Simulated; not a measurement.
# Co2, HSE06: a self-consistent calculation at fixed positions

Program: an electronic-structure code (development build), plane waves with its own PAW datasets. The cell is a known structure type with other elements put in, at an estimated volume. It was generated, and needn't be a real material.

## Input

Lengths are in Å, energies in eV and positions fractional. Keys for the starting density, mixing and convergence are left out.

```yaml
crystal:
  lattice:
    - [1.249864, 2.164826, 0.0]
    - [-1.249864, 2.164826, 0.0]
    - [0.0, 0.0, 3.955792]
  atoms:
    - { symbol: Co, position: [0.33333, 0.33334, 0.25] }
    - { symbol: Co, position: [0.66666, 0.66667, 0.75] }
kpoints:
  mp_grid: { grid: [6, 6, 3], shift: [0, 0, 0] }
magnetization:
  spin_polarized: false
scf:
  occupations: { method: fermi_dirac }
hamiltonian:
  pseudopotentials: { kind: paw }
  xc: hse06
basis:
  ecutwfc: 420
```

## Result

The hybrid ran on the mesh above. Its free energy and density were then corrected to a 8×8×5 mesh, by adding the change that a PBE run showed between the two meshes.

- Free energy: -10245.4237 eV per cell, -5122.7119 eV per atom (its zero depends on the PAW datasets)
- Valence electrons: 34
- k-points at the start of the run: 14
- Spin: not polarised

Electrons near each atom are the smooth valence density's integral over a sphere (radii in Å: Co 1.39). The spheres may overlap, only waves up to 11 Å⁻¹ are summed, and the values aren't ionic charges.

| Atom | Electrons |
|---|---|
| Co 1 | 17.10 |
| Co 2 | 17.10 |

Long-wave Fourier components of the smooth valence density, as its integral over the cell times exp(-iG·r), in electrons:

| h k l | d, Å | Re | Im |
|---|---|---|---|
| 0 1 0 | 2.165 | -10.2 | 0.00 |
| 1 0 0 | 2.165 | -10.2 | 0.00 |
| 1 1 0 | 2.165 | -10.2 | 0.00 |
| 0 0 2 | 1.978 | -18.9 | 0.00 |
| 1 0 1 | 1.899 | -15.8 | 0.00 |
| 1 0 -1 | 1.899 | 15.8 | 0.00 |
| 1 1 1 | 1.899 | 15.8 | 0.00 |
| 1 1 -1 | 1.899 | -15.8 | 0.00 |
| 0 1 1 | 1.899 | -15.8 | 0.00 |
| 0 1 -1 | 1.899 | 15.8 | 0.00 |
| 0 1 2 | 1.460 | 6.85 | 0.00 |
| 0 1 -2 | 1.460 | 6.85 | 0.00 |
| 1 0 2 | 1.460 | 6.85 | 0.00 |
| 1 0 -2 | 1.460 | 6.85 | 0.00 |

This state isn't known to be the ground state.
